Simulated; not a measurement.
# LiAlO2, PBE: a self-consistent calculation at fixed positions

Program: an electronic-structure code (development build), plane waves with its own PAW datasets. The cell is strained, with displaced atoms. It was generated, and needn't be a real material.

## Input

Lengths are in Å, energies in eV and positions fractional. Keys for the starting density, mixing and convergence are left out.

```yaml
crystal:
  lattice:
    - [1.467195, 2.470633, -0.007726]
    - [-1.384522, 2.422902, -0.001978]
    - [-0.037286, -1.640656, 4.663995]
  atoms:
    - { symbol: Li, position: [0.026519, 0.969973, 0.00637] }
    - { symbol: Al, position: [0.484604, 0.532987, 0.504601] }
    - { symbol: O, position: [0.222211, 0.235749, 0.705297] }
    - { symbol: O, position: [0.780247, 0.725309, 0.283062] }
kpoints:
  mp_grid: { grid: [7, 7, 4], shift: [0.0, 0.0, 0.5] }
magnetization:
  spin_polarized: false
scf:
  occupations: { method: fermi_dirac }
  lower_state_search: "off"
hamiltonian:
  pseudopotentials: { kind: paw }
  xc: pbe
basis:
  ecutwfc: 420
```

## Result

- Free energy: -1882.7414 eV per cell, -470.6853 eV per atom (its zero depends on the PAW datasets)
- Energy extrapolated to zero smearing: -1882.7414 eV per cell
- Valence electrons: 18
- k-points at the start of the run: 98
- Spin: not polarised

Electrons near each atom are the smooth valence density's integral over a sphere (radii in Å: Li 1.40, Al 1.40, O 0.95). The spheres may overlap, only waves up to 11 Å⁻¹ are summed, and the values aren't ionic charges.

| Atom | Electrons |
|---|---|
| Li 1 | 3.44 |
| Al 2 | 4.04 |
| O 3 | 5.89 |
| O 4 | 5.86 |

Long-wave Fourier components of the smooth valence density, as the integral over the cell of the density times exp(-iG·r), in electrons:

| h k l | d, Å | Re | Im |
|---|---|---|---|
| 0 0 1 | 4.661 | -1.72 | -0.17 |
| 1 0 0 | 2.458 | 2.96 | -0.32 |
| 1 1 -1 | 2.411 | 2.29 | 0.18 |
| 0 1 0 | 2.392 | 1.30 | 0.31 |
| 1 0 -1 | 2.358 | -5.81 | 0.15 |
| 0 0 2 | 2.330 | -4.77 | -0.62 |
| 1 1 0 | 2.306 | -5.54 | -0.82 |
| 0 1 -1 | 2.292 | -5.36 | -0.26 |
| 1 0 1 | 2.028 | 7.13 | -0.14 |
| 1 1 -2 | 2.008 | 7.25 | 0.39 |
| 0 1 1 | 1.995 | 7.31 | 1.19 |
| 1 0 -2 | 1.869 | 3.24 | -0.25 |
| 1 1 1 | 1.837 | 3.62 | 0.28 |
| 0 1 -2 | 1.832 | 4.19 | 0.53 |

This state isn't known to be the ground state.
